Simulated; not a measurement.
# Cd4TeO3, PBE: a self-consistent calculation at fixed positions

Program: an electronic-structure code (development build), plane waves with its own PAW datasets. The cell is a crystal's, with a point defect. It was generated, and needn't be a real material.

## Input

Lengths are in Å, energies in eV and positions fractional. Keys for the starting density, mixing and convergence are left out.

```yaml
crystal:
  lattice:
    - [-4.886317, 0.008547, 0.00677]
    - [-0.00677, 0.02369, 4.894235]
    - [2.431227, 4.914303, 2.467423]
  atoms:
    - { symbol: Cd, position: [0.002735, 0.989876, 0.029334] }
    - { symbol: Cd, position: [0.498662, 0.474189, 0.004403] }
    - { symbol: Cd, position: [0.754594, 0.766408, 0.522925] }
    - { symbol: Cd, position: [0.214796, 0.271628, 0.468355] }
    - { symbol: Te, position: [0.739745, 0.268249, 0.494198] }
    - { symbol: O, position: [0.245951, 0.765393, 0.44386] }
    - { symbol: O, position: [0.028247, 0.513886, 0.997126] }
    - { symbol: O, position: [0.492254, 0.989048, 0.029497] }
kpoints:
  mp_grid: { grid: [4, 4, 4], shift: [0.5, 0.0, 0.0] }
magnetization:
  spin_polarized: false
scf:
  occupations: { method: methfessel_paxton, width: 0.1024 }
  lower_state_search: "off"
hamiltonian:
  pseudopotentials: { kind: paw }
  xc: pbe
basis:
  ecutwfc: 420
```

## Result

- Free energy: -41693.5948 eV per cell, -5211.6994 eV per atom (its zero depends on the PAW datasets)
- Energy extrapolated to zero smearing: -41693.5948 eV per cell
- Valence electrons: 114
- k-points at the start of the run: 32
- Spin: not polarised

Electrons near each atom are the smooth valence density's integral over a sphere (radii in Å: Cd 1.40, Te 1.40, O 0.95). The spheres may overlap, only waves up to 11 Å⁻¹ are summed, and the values aren't ionic charges.

| Atom | Electrons |
|---|---|
| Cd 1 | 18.88 |
| Cd 2 | 18.82 |
| Cd 3 | 19.05 |
| Cd 4 | 19.03 |
| Te 5 | 14.94 |
| O 6 | 5.61 |
| O 7 | 5.58 |
| O 8 | 5.53 |

Long-wave Fourier components of the smooth valence density, as its integral over the cell times exp(-iG·r), in electrons:

| h k l | d, Å | Re | Im |
|---|---|---|---|
| 0 0 1 | 4.907 | -6.82 | -7.75 |
| 0 1 1 | 4.397 | -2.64 | 3.07 |
| 1 0 0 | 4.380 | 3.33 | 5.61 |
| 1 0 -1 | 4.368 | 3.37 | -7.19 |
| 0 1 0 | 4.363 | -1.14 | -7.45 |
| 1 1 0 | 3.463 | 5.83 | 3.67 |
| 1 -1 -1 | 3.453 | 5.87 | -5.70 |
| 1 1 1 | 2.841 | 28.8 | 0.40 |
| 1 -1 -2 | 2.830 | 29.3 | 7.00 |
| 1 -1 0 | 2.818 | 28.8 | 0.81 |
| 1 1 -1 | 2.817 | 29.7 | 6.66 |
| 0 1 2 | 2.732 | 4.63 | -11.8 |
| 1 0 1 | 2.723 | -8.19 | -7.83 |
| 1 0 -2 | 2.714 | -8.37 | 5.96 |

This state isn't known to be the ground state.
